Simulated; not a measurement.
# Pt2CdSr2, PBE: a self-consistent calculation at fixed positions

Program: an electronic-structure code (development build), plane waves with its own PAW datasets. The cell matches entry 2241454 of the Crystallography Open Database, at 1.012 times its volume per atom.

## Input

Lengths are in Å, energies in eV and positions fractional. Keys for the starting density, mixing and convergence are left out.

```yaml
crystal:
  lattice:
    - [-2.288601, 2.979006, 4.611434]
    - [4.577202, 0.0, 0.0]
    - [2.288601, 2.979006, -4.611434]
  atoms:
    - { symbol: Pt, position: [0.73034, 0.5, 0.73034] }
    - { symbol: Pt, position: [0.26966, 0.5, 0.26966] }
    - { symbol: Cd, position: [0.0, 0.0, 0.0] }
    - { symbol: Sr, position: [0.69995, 0.19995, 0.30005] }
    - { symbol: Sr, position: [0.30005, 0.80005, 0.69995] }
kpoints:
  mp_grid: { grid: [4, 5, 4], shift: [0.5, 0.0, 0.5] }
magnetization:
  spin_polarized: false
scf:
  occupations: { method: fermi_dirac }
  lower_state_search: "off"
hamiltonian:
  pseudopotentials: { kind: paw }
  xc: pbe
basis:
  ecutwfc: 420
```

## Result

- Free energy: -40392.6659 eV per cell, -8078.5332 eV per atom (its zero depends on the PAW datasets)
- Energy extrapolated to zero smearing: -40392.6265 eV per cell
- Valence electrons: 76
- k-points at the start of the run: 26
- Spin: not polarised

Electrons near each atom are the smooth valence density's integral over a sphere (radii in Å: Pt 1.40, Cd 1.40, Sr 1.40). The spheres may overlap, only waves up to 11 Å⁻¹ are summed, and the values aren't ionic charges.

| Atom | Electrons |
|---|---|
| Pt 1 | 16.93 |
| Pt 2 | 16.93 |
| Cd 3 | 18.85 |
| Sr 4 | 8.08 |
| Sr 5 | 8.08 |

Long-wave Fourier components of the smooth valence density, as its integral over the cell times exp(-iG·r), in electrons:

| h k l | d, Å | Re | Im |
|---|---|---|---|
| 0 0 1 | 5.005 | 8.93 | 0.00 |
| 1 0 0 | 5.005 | 8.93 | 0.00 |
| 1 0 -1 | 4.611 | 34.7 | 0.00 |
| 0 1 0 | 4.100 | -7.58 | 0.00 |
| 1 -1 -1 | 4.100 | -7.58 | 0.00 |
| 0 1 1 | 3.630 | 6.85 | 0.00 |
| 1 -1 0 | 3.630 | 6.85 | 0.00 |
| 1 0 1 | 2.979 | 1.64 | 0.00 |
| 0 1 -1 | 2.852 | 22.6 | 0.00 |
| 1 1 0 | 2.852 | 22.6 | 0.00 |
| 1 -1 -2 | 2.852 | 22.6 | 0.00 |
| 2 -1 -1 | 2.852 | 22.6 | 0.00 |
| 1 0 -2 | 2.732 | 16.8 | 0.00 |
| 2 0 -1 | 2.732 | 16.8 | 0.00 |

This state isn't known to be the ground state.
